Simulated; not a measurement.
# Fe2F6, a composed functional: a self-consistent calculation at fixed positions

Program: an electronic-structure code (development build), plane waves with its own PAW datasets. The cell matches entry 2100656 of the Crystallography Open Database, at 1.042 times its volume per atom.

## Input

Lengths are in Å, energies in eV and positions fractional. Keys for the starting density, mixing and convergence are left out.

```yaml
crystal:
  lattice:
    - [4.907348, 0.0, 0.0]
    - [-2.453674, 1.416632, 4.542775]
    - [2.453674, -4.249895, 0.0]
  atoms:
    - { symbol: Fe, position: [0.0, 0.0, 0.0] }
    - { symbol: Fe, position: [0.5, 0.5, 0.5] }
    - { symbol: F, position: [0.1092, 0.25, 0.75] }
    - { symbol: F, position: [0.75, 0.25, 0.3908] }
    - { symbol: F, position: [0.3908, 0.25, 0.1092] }
    - { symbol: F, position: [0.8908, 0.75, 0.25] }
    - { symbol: F, position: [0.25, 0.75, 0.6092] }
    - { symbol: F, position: [0.6092, 0.75, 0.8908] }
kpoints:
  mp_grid: { grid: [5, 4, 5], shift: [0.5, 0.5, 0.5] }
magnetization:
  spin_polarized: false
scf:
  occupations: { method: fermi_dirac }
  lower_state_search: "off"
hamiltonian:
  pseudopotentials: { kind: paw }
  xc: { exchange: r2scan, correlation: pbesol }
basis:
  ecutwfc: 500
```

## Result

- Free energy: -13846.5165 eV per cell, -1730.8146 eV per atom (its zero depends on the PAW datasets)
- Energy extrapolated to zero smearing: -13846.3348 eV per cell
- Valence electrons: 74
- k-points at the start of the run: 30
- Spin: not polarised

Electrons near each atom are the smooth valence density's integral over a sphere (radii in Å: Fe 1.40, F 0.96). The spheres may overlap, only waves up to 11 Å⁻¹ are summed, and the values aren't ionic charges.

| Atom | Electrons |
|---|---|
| Fe 1 | 16.04 |
| Fe 2 | 16.04 |
| F 3 | 6.72 |
| F 4 | 6.72 |
| F 5 | 6.72 |
| F 6 | 6.72 |
| F 7 | 6.72 |
| F 8 | 6.72 |

Long-wave Fourier components of the smooth valence density, as its integral over the cell times exp(-iG·r), in electrons:

| h k l | d, Å | Re | Im |
|---|---|---|---|
| 0 1 -1 | 3.606 | 27.4 | 0.00 |
| 1 0 1 | 3.606 | 27.4 | 0.00 |
| 1 -1 0 | 3.606 | 27.4 | 0.00 |
| 0 1 1 | 2.658 | 18.1 | 0.00 |
| 1 -2 1 | 2.658 | 18.1 | 0.00 |
| 1 1 0 | 2.658 | 18.1 | 0.00 |
| 1 0 -1 | 2.454 | 5.74 | 0.00 |
| 1 -1 2 | 2.454 | 5.74 | 0.00 |
| 2 -1 1 | 2.454 | 5.74 | 0.00 |
| 0 2 0 | 2.271 | -8.31 | 0.00 |
| 1 1 -1 | 2.159 | -21.7 | 0.00 |
| 1 -2 2 | 2.159 | 21.7 | 0.00 |
| 1 0 2 | 2.159 | -21.7 | 0.00 |
| 1 -1 -1 | 2.159 | 21.7 | 0.00 |

This state isn't known to be the ground state.
